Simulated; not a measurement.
# Tm2Br2O2, a composed functional: a self-consistent calculation at fixed positions

Program: an electronic-structure code (development build), plane waves with its own PAW datasets. The cell is a known structure type with other elements put in, at an estimated volume. It was generated, and needn't be a real material.

## Input

Lengths are in Å, energies in eV and positions fractional. Keys for the starting density, mixing and convergence are left out.

```yaml
crystal:
  lattice:
    - [3.936698, 0.0, 0.0]
    - [0.0, 3.936698, 0.0]
    - [0.0, 0.0, 7.557037]
  atoms:
    - { symbol: Tm, position: [0.0, 0.5, 0.1789], spin: 2.0 }
    - { symbol: Tm, position: [0.5, 0.0, 0.8211], spin: 2.0 }
    - { symbol: Br, position: [0.0, 0.5, 0.6183] }
    - { symbol: Br, position: [0.5, 0.0, 0.3817] }
    - { symbol: O, position: [0.0, 0.0, 0.0] }
    - { symbol: O, position: [0.5, 0.5, 0.0] }
kpoints:
  mp_grid: { grid: [3, 3, 1], shift: [0, 0, 0] }
magnetization:
  spin_polarized: true
scf:
  occupations: { method: fermi_dirac, width: 0.0167 }
hamiltonian:
  pseudopotentials: { kind: paw }
  xc: { preset: r2scan0, exx: 0.256 }
basis:
  ecutwfc: 500
```

## Result

The hybrid ran on the mesh above. Its free energy and density were then corrected to a 5×5×3 mesh, by adding the change that an r2SCAN run showed between the two meshes.

- Free energy: -32569.3807 eV per cell, -5428.2301 eV per atom (its zero depends on the PAW datasets)
- Valence electrons: 72
- Spin: collinear
- Total spin moment of the cell: about 4.0 μB

Electrons near each atom are the smooth valence density's integral over a sphere (radii in Å: Tm 1.40, Br 1.40, O 0.95). The spheres may overlap, only waves up to 11 Å⁻¹ are summed, and the values aren't ionic charges. The spin moments are the program's own, from other spheres that don't overlap.

| Atom | Electrons | Spin moment, μB |
|---|---|---|
| Tm 1 | 20.46 | 2.00 |
| Tm 2 | 20.46 | 2.00 |
| Br 3 | 6.19 | 0.00 |
| Br 4 | 6.19 | 0.00 |
| O 5 | 5.69 | 0.00 |
| O 6 | 5.69 | 0.00 |

Long-wave Fourier components of the smooth valence density, as its integral over the cell times exp(-iG·r), in electrons:

| h k l | d, Å | Re | Im |
|---|---|---|---|
| 0 0 1 | 7.557 | 21.0 | 0.00 |
| 0 0 2 | 3.779 | -10.6 | 0.00 |
| 0 1 1 | 3.491 | 0.00 | 25.3 |
| 0 1 -1 | 3.491 | 0.00 | -25.3 |
| 1 0 1 | 3.491 | 0.00 | -25.3 |
| 1 0 -1 | 3.491 | 0.00 | 25.3 |
| 1 1 0 | 2.784 | -25.9 | 0.00 |
| 1 -1 0 | 2.784 | -25.9 | 0.00 |
| 0 1 2 | 2.726 | 0.01 | 27.6 |
| 0 1 -2 | 2.726 | -0.01 | -27.6 |
| 1 0 2 | 2.726 | 0.00 | -27.6 |
| 1 0 -2 | 2.726 | 0.00 | 27.6 |
| 1 1 1 | 2.612 | -0.89 | 0.01 |
| 1 1 -1 | 2.612 | -0.89 | 0.01 |

This state isn't known to be the ground state. A hybrid can settle in a wrong state on a partly filled d or f shell, so these values are doubtful.
